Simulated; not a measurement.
# S4Mo4Ge2, a composed functional: a self-consistent calculation at fixed positions

Program: an electronic-structure code (development build), plane waves with its own PAW datasets. The cell is a known structure type with other elements put in, at an estimated volume. It was generated, and needn't be a real material.

## Input

Lengths are in Å, energies in eV and positions fractional. Keys for the starting density, mixing and convergence are left out.

```yaml
crystal:
  lattice:
    - [6.38024092, 0.0, 0.0]
    - [0.0, 3.11926232, 0.0]
    - [-2.4416392, 0.0, 8.83840537]
  atoms:
    - { symbol: S, position: [0.2783, 0.25, 0.9891] }
    - { symbol: S, position: [0.7217, 0.75, 0.0109] }
    - { symbol: Mo, position: [0.6645, 0.25, 0.4802] }
    - { symbol: Mo, position: [0.3355, 0.75, 0.5198] }
    - { symbol: Ge, position: [0.9971, 0.25, 0.3378] }
    - { symbol: Ge, position: [0.0029, 0.75, 0.6622] }
    - { symbol: S, position: [0.526, 0.25, 0.6933] }
    - { symbol: S, position: [0.474, 0.75, 0.3067] }
    - { symbol: Mo, position: [0.8943, 0.25, 0.8857] }
    - { symbol: Mo, position: [0.1057, 0.75, 0.1143] }
kpoints:
  mp_grid: { grid: [3, 6, 2], shift: [0.0, 0.0, 0.0] }
magnetization:
  spin_polarized: false
scf:
  occupations: { method: fermi_dirac }
  lower_state_search: "off"
hamiltonian:
  pseudopotentials: { kind: paw }
  xc: { exchange: { slater: 0.7, rpw86: 0.3 }, correlation: lyp }
basis:
  ecutwfc: 420
```

## Result

- Free energy: -31361.4815 eV per cell, -3136.1482 eV per atom (its zero depends on the PAW datasets)
- Energy extrapolated to zero smearing: -31361.4193 eV per cell
- Valence electrons: 108
- k-points at the start of the run: 16
- Spin: not polarised

Electrons near each atom are the smooth valence density's integral over a sphere (radii in Å: S 1.32, Mo 1.40, Ge 1.40). The spheres may overlap, only waves up to 11 Å⁻¹ are summed, and the values aren't ionic charges.

| Atom | Electrons |
|---|---|
| S 1 | 5.49 |
| S 2 | 5.49 |
| Mo 3 | 12.93 |
| Mo 4 | 12.93 |
| Ge 5 | 12.91 |
| Ge 6 | 12.91 |
| S 7 | 5.68 |
| S 8 | 5.68 |
| Mo 9 | 12.92 |
| Mo 10 | 12.92 |

Long-wave Fourier components of the smooth valence density, as its integral over the cell times exp(-iG·r), in electrons:

| h k l | d, Å | Re | Im |
|---|---|---|---|
| 0 0 1 | 8.838 | -13.0 | 0.00 |
| 1 0 0 | 6.150 | 20.3 | 0.00 |
| 1 0 -1 | 5.828 | 21.8 | 0.00 |
| 1 0 1 | 4.516 | 5.93 | 0.00 |
| 0 0 2 | 4.419 | 14.6 | 0.00 |
| 1 0 -2 | 4.151 | 1.44 | 0.00 |
| 1 0 2 | 3.207 | -24.6 | 0.00 |
| 2 0 -1 | 3.179 | 2.94 | 0.00 |
| 2 0 0 | 3.075 | 16.0 | 0.00 |
| 1 0 -3 | 2.985 | 16.3 | 0.00 |
| 0 0 3 | 2.946 | 6.12 | 0.00 |
| 0 1 1 | 2.942 | -3.37 | 0.00 |
| 0 1 -1 | 2.942 | 3.37 | 0.00 |
| 2 0 -2 | 2.914 | -9.85 | 0.00 |

This state isn't known to be the ground state.
